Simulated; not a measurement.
# Na2Hg2Ge2Sn8, PBE: a self-consistent calculation at fixed positions

Program: an electronic-structure code (development build), plane waves with its own PAW datasets. The cell is a known structure type with other elements put in, then strained and with its atoms displaced. It was generated, and needn't be a real material.

## Input

Lengths are in Å, energies in eV and positions fractional. Keys for the starting density, mixing and convergence are left out.

```yaml
crystal:
  lattice:
    - [-10.819129, -0.082646, 0.233005]
    - [-0.109702, -5.191189, 3.159466]
    - [-0.028687, 5.288929, 3.320785]
  atoms:
    - { symbol: Na, position: [0.005778, 0.956183, 0.995908] }
    - { symbol: Na, position: [0.50111, 0.997845, 0.999167] }
    - { symbol: Hg, position: [0.755979, 0.547415, 0.221776] }
    - { symbol: Hg, position: [0.250595, 0.21516, 0.616726] }
    - { symbol: Ge, position: [0.731058, 0.282008, 0.697724] }
    - { symbol: Ge, position: [0.248065, 0.73954, 0.294931] }
    - { symbol: Sn, position: [0.426399, 0.889062, 0.4446] }
    - { symbol: Sn, position: [0.556173, 0.493978, 0.912073] }
    - { symbol: Sn, position: [0.075203, 0.867133, 0.410159] }
    - { symbol: Sn, position: [0.928543, 0.410067, 0.894571] }
    - { symbol: Sn, position: [0.75228, 0.875315, 0.680479] }
    - { symbol: Sn, position: [0.242745, 0.687819, 0.903415] }
    - { symbol: Sn, position: [0.726803, 0.195447, 0.319679] }
    - { symbol: Sn, position: [0.26314, 0.304292, 0.15656] }
kpoints:
  mp_grid: { grid: [2, 4, 3], shift: [0.0, 0.5, 0.5] }
magnetization:
  spin_polarized: false
scf:
  occupations: { method: fermi_dirac }
  lower_state_search: "off"
hamiltonian:
  pseudopotentials: { kind: paw }
  xc: pbe
basis:
  ecutwfc: 420
```

## Result

- Free energy: -87368.8270 eV per cell, -6240.6305 eV per atom (its zero depends on the PAW datasets)
- Energy extrapolated to zero smearing: -87368.6943 eV per cell
- Valence electrons: 198
- k-points at the start of the run: 12
- Spin: not polarised

Electrons near each atom are the smooth valence density's integral over a sphere (radii in Å: Na 1.40, Hg 1.40, Ge 1.40, Sn 1.40). The spheres may overlap, only waves up to 11 Å⁻¹ are summed, and the values aren't ionic charges.

| Atom | Electrons |
|---|---|
| Na 1 | 8.36 |
| Na 2 | 8.38 |
| Hg 3 | 18.89 |
| Hg 4 | 18.84 |
| Ge 5 | 13.83 |
| Ge 6 | 14.45 |
| Sn 7 | 12.51 |
| Sn 8 | 12.34 |
| Sn 9 | 12.74 |
| Sn 10 | 12.33 |
| Sn 11 | 12.29 |
| Sn 12 | 12.41 |
| Sn 13 | 12.56 |
| Sn 14 | 12.26 |

Long-wave Fourier components of the smooth valence density, as its integral over the cell times exp(-iG·r), in electrons:

| h k l | d, Å | Re | Im |
|---|---|---|---|
| 1 0 0 | 10.811 | -3.59 | -2.04 |
| 0 0 1 | 5.585 | 3.27 | -5.31 |
| 0 1 0 | 5.432 | -1.14 | -2.71 |
| 2 0 0 | 5.405 | -58.0 | -3.21 |
| 0 1 -1 | 5.238 | -49.5 | -2.10 |
| 1 0 1 | 5.021 | -6.68 | 5.37 |
| 1 1 0 | 4.943 | 14.6 | -14.1 |
| 1 0 -1 | 4.905 | 8.78 | 6.38 |
| 1 -1 0 | 4.769 | -14.5 | -19.3 |
| 1 1 -1 | 4.744 | 11.4 | 7.61 |
| 1 -1 1 | 4.684 | -15.3 | 13.3 |
| 2 0 1 | 3.941 | 24.4 | 11.7 |
| 2 1 0 | 3.920 | 22.6 | 16.8 |
| 2 0 -1 | 3.830 | 25.5 | -8.32 |

This state isn't known to be the ground state.
